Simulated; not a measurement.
# Bi2O4, Hartree-Fock: a self-consistent calculation at fixed positions

Program: an electronic-structure code (development build), plane waves with its own PAW datasets. The cell is a known structure type with other elements put in, at an estimated volume. It was generated, and needn't be a real material.

## Input

Lengths are in Å, energies in eV and positions fractional. Keys for the starting density, mixing and convergence are left out.

```yaml
crystal:
  lattice:
    - [4.971018, 0.0, 0.0]
    - [0.0, 4.971018, 0.0]
    - [0.0, 0.0, 3.22845]
  atoms:
    - { symbol: Bi, position: [0.0, 0.0, 0.0] }
    - { symbol: Bi, position: [0.5, 0.5, 0.5] }
    - { symbol: O, position: [0.30604, 0.30604, 0.0] }
    - { symbol: O, position: [0.19396, 0.80604, 0.5] }
    - { symbol: O, position: [0.69396, 0.69396, 0.0] }
    - { symbol: O, position: [0.80604, 0.19396, 0.5] }
kpoints:
  mp_grid: { grid: [2, 2, 4], shift: [0, 0, 0] }
magnetization:
  spin_polarized: false
scf:
  occupations: { method: fermi_dirac, width: 0.0645 }
hamiltonian:
  pseudopotentials: { kind: paw }
  xc: hf
basis:
  ecutwfc: 420
```

## Result

The hybrid ran on the mesh above. Its free energy and density were then corrected to a 4×4×6 mesh, by adding the change that a PBE run showed between the two meshes.

- Free energy: -26748.3652 eV per cell, -4458.0609 eV per atom (its zero depends on the PAW datasets)
- Valence electrons: 54
- k-points at the start of the run: 9
- Spin: not polarised

Electrons near each atom are the smooth valence density's integral over a sphere (radii in Å: Bi 1.40, O 0.95). The spheres may overlap, only waves up to 11 Å⁻¹ are summed, and the values aren't ionic charges.

| Atom | Electrons |
|---|---|
| Bi 1 | 12.97 |
| Bi 2 | 12.97 |
| O 3 | 5.88 |
| O 4 | 5.88 |
| O 5 | 5.88 |
| O 6 | 5.88 |

Long-wave Fourier components of the smooth valence density, as its integral over the cell times exp(-iG·r), in electrons:

| h k l | d, Å | Re | Im |
|---|---|---|---|
| 1 1 0 | 3.515 | 20.2 | 0.00 |
| 1 -1 0 | 3.515 | 20.2 | 0.00 |
| 0 1 1 | 2.708 | 8.04 | 0.00 |
| 0 1 -1 | 2.708 | 8.04 | 0.00 |
| 1 0 1 | 2.708 | 8.04 | 0.00 |
| 1 0 -1 | 2.708 | 8.04 | 0.00 |
| 0 2 0 | 2.486 | 0.65 | 0.00 |
| 2 0 0 | 2.486 | 0.65 | 0.00 |
| 1 1 1 | 2.378 | -13.5 | 0.00 |
| 1 1 -1 | 2.378 | -13.5 | 0.00 |
| 1 -1 1 | 2.378 | 13.5 | 0.00 |
| 1 -1 -1 | 2.378 | 13.5 | 0.00 |
| 1 2 0 | 2.223 | 8.63 | 0.00 |
| 1 -2 0 | 2.223 | -8.63 | 0.00 |

This state isn't known to be the ground state.
